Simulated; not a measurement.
# La2O6As2, PBE with spin-orbit coupling: a self-consistent calculation at fixed positions

Program: an electronic-structure code (development build), plane waves with its own PAW datasets. The cell is a known structure type with other elements put in, then strained and with its atoms displaced. It was generated, and needn't be a real material.

## Input

Lengths are in Å, energies in eV and positions fractional. Keys for the starting density, mixing and convergence are left out.

```yaml
crystal:
  lattice:
    - [5.856573, -0.056156, 0.02724]
    - [2.791102, 4.832048, 0.142522]
    - [2.84669, 1.68194, 4.736222]
  atoms:
    - { symbol: La, position: [0.231639, 0.260339, 0.244917] }
    - { symbol: La, position: [0.746796, 0.712858, 0.748021] }
    - { symbol: O, position: [0.204787, 0.304535, 0.74333] }
    - { symbol: O, position: [0.731815, 0.220559, 0.28046] }
    - { symbol: O, position: [0.301735, 0.741909, 0.184732] }
    - { symbol: O, position: [0.815467, 0.69161, 0.253548] }
    - { symbol: O, position: [0.269561, 0.780021, 0.701804] }
    - { symbol: O, position: [0.7049, 0.266688, 0.801002] }
    - { symbol: As, position: [0.985388, 0.03334, 0.96921] }
    - { symbol: As, position: [0.541665, 0.482116, 0.508446] }
kpoints:
  mp_grid: { grid: [4, 4, 4], shift: [0.5, 0.0, 0.5] }
magnetization:
  noncollinear: true
  spin_orbit: true
scf:
  occupations: { method: fermi_dirac, width: 0.0101 }
hamiltonian:
  pseudopotentials: { kind: paw_fr }
  xc: pbe
basis:
  ecutwfc: 420
```

## Result

- Free energy: -25631.7770 eV per cell, -2563.1777 eV per atom (its zero depends on the PAW datasets)
- Energy extrapolated to zero smearing: -25631.7766 eV per cell
- Valence electrons: 88
- k-points at the start of the run: 32
- Spin: spinor wavefunctions, with every site's spin moment under 0.01 μB

Electrons near each atom are the smooth valence density's integral over a sphere (radii in Å: La 1.40, O 0.95, As 1.40). The spheres may overlap, only waves up to 11 Å⁻¹ are summed, and the values aren't ionic charges.

| Atom | Electrons |
|---|---|
| La 1 | 8.09 |
| La 2 | 8.14 |
| O 3 | 5.67 |
| O 4 | 5.66 |
| O 5 | 5.58 |
| O 6 | 5.71 |
| O 7 | 5.65 |
| O 8 | 5.81 |
| As 9 | 14.66 |
| As 10 | 14.68 |

Long-wave Fourier components of the smooth valence density, as its integral over the cell times exp(-iG·r), in electrons:

| h k l | d, Å | Re | Im |
|---|---|---|---|
| 1 0 0 | 4.831 | 0.17 | 4.05 |
| 1 1 1 | 4.685 | 3.91 | 3.44 |
| 0 0 1 | 4.676 | 0.81 | 2.94 |
| 0 1 0 | 4.524 | -4.78 | -3.90 |
| 0 1 1 | 4.080 | 20.3 | -0.92 |
| 1 0 1 | 4.075 | 19.9 | -1.65 |
| 1 1 0 | 3.993 | 20.9 | -4.89 |
| 2 1 1 | 2.926 | 17.6 | 0.65 |
| 1 0 -1 | 2.924 | 17.2 | -2.00 |
| 1 1 2 | 2.888 | 18.6 | 0.12 |
| 1 -1 0 | 2.879 | 15.3 | -1.34 |
| 1 2 1 | 2.788 | 17.4 | -0.70 |
| 0 1 -1 | 2.783 | 16.6 | -1.58 |
| 1 -1 -1 | 2.498 | 0.27 | 3.49 |

This state isn't known to be the ground state.
